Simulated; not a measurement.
# Cr7Se8, r2SCAN: a self-consistent calculation at fixed positions

Program: an electronic-structure code (development build), plane waves with its own PAW datasets. The cell is strained, with displaced atoms. It was generated, and needn't be a real material.

## Input

Lengths are in Å, energies in eV and positions fractional. Keys for the starting density, mixing and convergence are left out.

```yaml
crystal:
  lattice:
    - [-0.188641, 3.724149, 5.94978]
    - [6.409409, -3.880319, 0.036535]
    - [6.228856, 3.570239, 0.031204]
  atoms:
    - { symbol: Cr, position: [0.997373, 0.507873, 0.47541] }
    - { symbol: Cr, position: [0.986051, 0.988493, 0.490039] }
    - { symbol: Cr, position: [0.02002, 0.49183, 0.996206] }
    - { symbol: Cr, position: [0.499549, 0.275874, 0.243228] }
    - { symbol: Cr, position: [0.500168, 0.724747, 0.753955] }
    - { symbol: Cr, position: [0.52613, 0.753634, 0.252695] }
    - { symbol: Cr, position: [0.4643, 0.236747, 0.765984] }
    - { symbol: Se, position: [0.248769, 0.272783, 0.055776] }
    - { symbol: Se, position: [0.751751, 0.706151, 0.954235] }
    - { symbol: Se, position: [0.261371, 0.77946, 0.533488] }
    - { symbol: Se, position: [0.758941, 0.202987, 0.449037] }
    - { symbol: Se, position: [0.266695, 0.329399, 0.516051] }
    - { symbol: Se, position: [0.737094, 0.19865, 0.956038] }
    - { symbol: Se, position: [0.743127, 0.660675, 0.473656] }
    - { symbol: Se, position: [0.252924, 0.784431, 0.050135] }
kpoints:
  mp_grid: { grid: [3, 3, 3], shift: [0.0, 0.5, 0.0] }
magnetization:
  spin_polarized: false
scf:
  occupations: { method: fermi_dirac }
  lower_state_search: "off"
hamiltonian:
  pseudopotentials: { kind: paw }
  xc: r2scan
basis:
  ecutwfc: 500
```

## Result

- Free energy: -67501.8034 eV per cell, -4500.1202 eV per atom (its zero depends on the PAW datasets)
- Energy extrapolated to zero smearing: -67501.3154 eV per cell
- Valence electrons: 226
- k-points at the start of the run: 14
- Spin: not polarised

Electrons near each atom are the smooth valence density's integral over a sphere (radii in Å: Cr 1.40, Se 1.40). The spheres may overlap, only waves up to 11 Å⁻¹ are summed, and the values aren't ionic charges.

| Atom | Electrons |
|---|---|
| Cr 1 | 13.39 |
| Cr 2 | 13.16 |
| Cr 3 | 13.19 |
| Cr 4 | 13.24 |
| Cr 5 | 13.20 |
| Cr 6 | 13.34 |
| Cr 7 | 13.27 |
| Se 8 | 15.27 |
| Se 9 | 15.16 |
| Se 10 | 15.19 |
| Se 11 | 15.20 |
| Se 12 | 15.19 |
| Se 13 | 15.10 |
| Se 14 | 15.27 |
| Se 15 | 15.17 |

Long-wave Fourier components of the smooth valence density, as its integral over the cell times exp(-iG·r), in electrons:

| h k l | d, Å | Re | Im |
|---|---|---|---|
| 0 1 1 | 6.313 | -7.45 | -2.59 |
| 1 0 0 | 5.953 | -15.5 | -0.98 |
| 1 -1 0 | 5.753 | -6.60 | 1.99 |
| 0 1 0 | 5.730 | -20.9 | 0.85 |
| 0 0 1 | 5.569 | -11.4 | -6.17 |
| 1 0 1 | 5.540 | -13.8 | -5.13 |
| 1 -1 -1 | 4.356 | -10.2 | -2.36 |
| 1 1 1 | 4.307 | -15.4 | -0.17 |
| 1 -1 1 | 3.722 | -9.32 | -0.66 |
| 1 -2 -1 | 3.580 | -9.83 | -4.68 |
| 0 2 1 | 3.561 | -10.5 | -0.85 |
| 0 1 2 | 3.446 | -7.81 | -0.38 |
| 1 1 2 | 3.427 | -8.45 | 1.51 |
| 2 -1 0 | 3.402 | -14.8 | 2.77 |

This state isn't known to be the ground state.
